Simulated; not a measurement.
# Sb2Os2O10P2, a composed functional: a self-consistent calculation at fixed positions

Program: an electronic-structure code (development build), plane waves with its own PAW datasets. The cell is a known structure type with other elements put in, at an estimated volume. It was generated, and needn't be a real material.

## Input

Lengths are in Å, energies in eV and positions fractional. Keys for the starting density, mixing and convergence are left out.

```yaml
crystal:
  lattice:
    - [3.783245, 5.440079, 0.0]
    - [-3.588703, 5.440079, 0.0]
    - [-1.815267, -0.535698, 4.767125]
  atoms:
    - { symbol: Sb, position: [0.9552, 0.275, 0.8972] }
    - { symbol: Sb, position: [0.0448, 0.725, 0.1028] }
    - { symbol: Os, position: [0.725, 0.1388, 0.323] }
    - { symbol: Os, position: [0.275, 0.8612, 0.677] }
    - { symbol: O, position: [0.926, 0.003, 0.7331] }
    - { symbol: O, position: [0.074, 0.997, 0.2669] }
    - { symbol: P, position: [0.3761, 0.3219, 0.6492] }
    - { symbol: P, position: [0.6239, 0.6781, 0.3508] }
    - { symbol: O, position: [0.236, 0.555, 0.614] }
    - { symbol: O, position: [0.764, 0.445, 0.386] }
    - { symbol: O, position: [0.2954, 0.1625, 0.757] }
    - { symbol: O, position: [0.7046, 0.8375, 0.243] }
    - { symbol: O, position: [0.458, 0.25, 0.399] }
    - { symbol: O, position: [0.542, 0.75, 0.601] }
    - { symbol: O, position: [0.5919, 0.2893, 0.9002] }
    - { symbol: O, position: [0.4081, 0.7107, 0.0998] }
kpoints:
  mp_grid: { grid: [3, 3, 4], shift: [0.5, 0.5, 0.5] }
magnetization:
  spin_polarized: false
scf:
  occupations: { method: fermi_dirac }
  lower_state_search: "off"
hamiltonian:
  pseudopotentials: { kind: paw }
  xc: { exchange: slater, correlation: pbe }
basis:
  ecutwfc: 420
```

## Result

- Free energy: -41503.0518 eV per cell, -2593.9407 eV per atom (its zero depends on the PAW datasets)
- Energy extrapolated to zero smearing: -41502.9633 eV per cell
- Valence electrons: 132
- k-points at the start of the run: 18
- Spin: not polarised

Electrons near each atom are the smooth valence density's integral over a sphere (radii in Å: Sb 1.40, Os 1.40, O 0.95, P 1.39). The spheres may overlap, only waves up to 11 Å⁻¹ are summed, and the values aren't ionic charges.

| Atom | Electrons |
|---|---|
| Sb 1 | 12.99 |
| Sb 2 | 12.99 |
| Os 3 | 15.40 |
| Os 4 | 15.40 |
| O 5 | 5.66 |
| O 6 | 5.66 |
| P 7 | 10.68 |
| P 8 | 10.68 |
| O 9 | 5.98 |
| O 10 | 5.98 |
| O 11 | 5.93 |
| O 12 | 5.93 |
| O 13 | 5.92 |
| O 14 | 5.92 |
| O 15 | 5.87 |
| O 16 | 5.87 |

Long-wave Fourier components of the smooth valence density, as its integral over the cell times exp(-iG·r), in electrons:

| h k l | d, Å | Re | Im |
|---|---|---|---|
| 0 1 0 | 5.874 | 14.0 | 0.00 |
| 1 0 0 | 5.753 | 2.38 | 0.00 |
| 1 1 0 | 5.406 | 25.3 | 0.00 |
| 0 0 1 | 4.767 | -4.71 | 0.00 |
| 1 0 -1 | 4.549 | -7.61 | 0.00 |
| 0 1 1 | 4.235 | 3.52 | 0.00 |
| 1 1 -1 | 3.792 | -16.0 | 0.00 |
| 1 -1 0 | 3.446 | -11.8 | 0.00 |
| 1 -1 -1 | 3.428 | -0.10 | 0.00 |
| 1 1 1 | 3.393 | 17.3 | 0.00 |
| 0 1 -1 | 3.329 | -9.35 | 0.00 |
| 1 2 0 | 3.224 | 14.1 | 0.00 |
| 2 1 0 | 3.164 | 4.50 | 0.00 |
| 1 0 1 | 3.160 | 38.0 | 0.00 |

This state isn't known to be the ground state.
